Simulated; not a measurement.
# Cl4Bi2Ag2S2, PBE: a self-consistent calculation at fixed positions

Program: an electronic-structure code (development build), plane waves with its own PAW datasets. The cell matches entry 1509234 of the Crystallography Open Database, at 1.008 times its volume per atom.

## Input

Lengths are in Å, energies in eV and positions fractional. Keys for the starting density, mixing and convergence are left out.

```yaml
crystal:
  lattice:
    - [3.981037, 0.0, 0.0]
    - [1.990519, -6.87333, 0.0]
    - [0.0, 0.0, -8.846304]
  atoms:
    - { symbol: Cl, position: [0.34378, 0.31244, 0.43785] }
    - { symbol: Cl, position: [0.65622, 0.68756, 0.93785] }
    - { symbol: Cl, position: [0.65622, 0.68756, 0.56215] }
    - { symbol: Cl, position: [0.34378, 0.31244, 0.06215] }
    - { symbol: Bi, position: [0.29152, 0.41696, 0.75] }
    - { symbol: Bi, position: [0.70848, 0.58304, 0.25] }
    - { symbol: Ag, position: [0.0, 0.0, 0.5] }
    - { symbol: Ag, position: [0.0, 0.0, 0.0] }
    - { symbol: S, position: [0.91903, 0.16194, 0.75] }
    - { symbol: S, position: [0.08097, 0.83806, 0.25] }
kpoints:
  mp_grid: { grid: [5, 3, 2], shift: [0.0, 0.5, 0.5] }
magnetization:
  spin_polarized: false
scf:
  occupations: { method: fermi_dirac }
  lower_state_search: "off"
hamiltonian:
  pseudopotentials: { kind: paw }
  xc: pbe
basis:
  ecutwfc: 420
```

## Result

- Free energy: -46102.4027 eV per cell, -4610.2403 eV per atom (its zero depends on the PAW datasets)
- Energy extrapolated to zero smearing: -46102.4025 eV per cell
- Valence electrons: 108
- k-points at the start of the run: 8
- Spin: not polarised

Electrons near each atom are the smooth valence density's integral over a sphere (radii in Å: Cl 1.28, Bi 1.40, Ag 1.40, S 1.32). The spheres may overlap, only waves up to 11 Å⁻¹ are summed, and the values aren't ionic charges.

| Atom | Electrons |
|---|---|
| Cl 1 | 6.18 |
| Cl 2 | 6.18 |
| Cl 3 | 6.18 |
| Cl 4 | 6.18 |
| Bi 5 | 12.57 |
| Bi 6 | 12.57 |
| Ag 7 | 17.97 |
| Ag 8 | 17.97 |
| S 9 | 5.37 |
| S 10 | 5.37 |

Long-wave Fourier components of the smooth valence density, as its integral over the cell times exp(-iG·r), in electrons:

| h k l | d, Å | Re | Im |
|---|---|---|---|
| 0 1 0 | 6.873 | 8.54 | 0.00 |
| 0 1 1 | 5.428 | 11.6 | 0.00 |
| 0 1 -1 | 5.428 | -11.6 | 0.00 |
| 0 0 2 | 4.423 | 16.2 | 0.00 |
| 1 0 0 | 3.824 | 20.3 | 0.00 |
| 1 1 0 | 3.824 | 20.3 | 0.00 |
| 0 1 2 | 3.720 | 36.6 | 0.00 |
| 0 1 -2 | 3.720 | 36.6 | 0.00 |
| 1 0 1 | 3.510 | 8.81 | 0.00 |
| 1 0 -1 | 3.510 | -8.81 | 0.00 |
| 1 1 1 | 3.510 | -8.81 | 0.00 |
| 1 1 -1 | 3.510 | 8.81 | 0.00 |
| 0 2 0 | 3.437 | 21.8 | 0.00 |
| 0 2 1 | 3.203 | -5.13 | 0.00 |

This state isn't known to be the ground state.
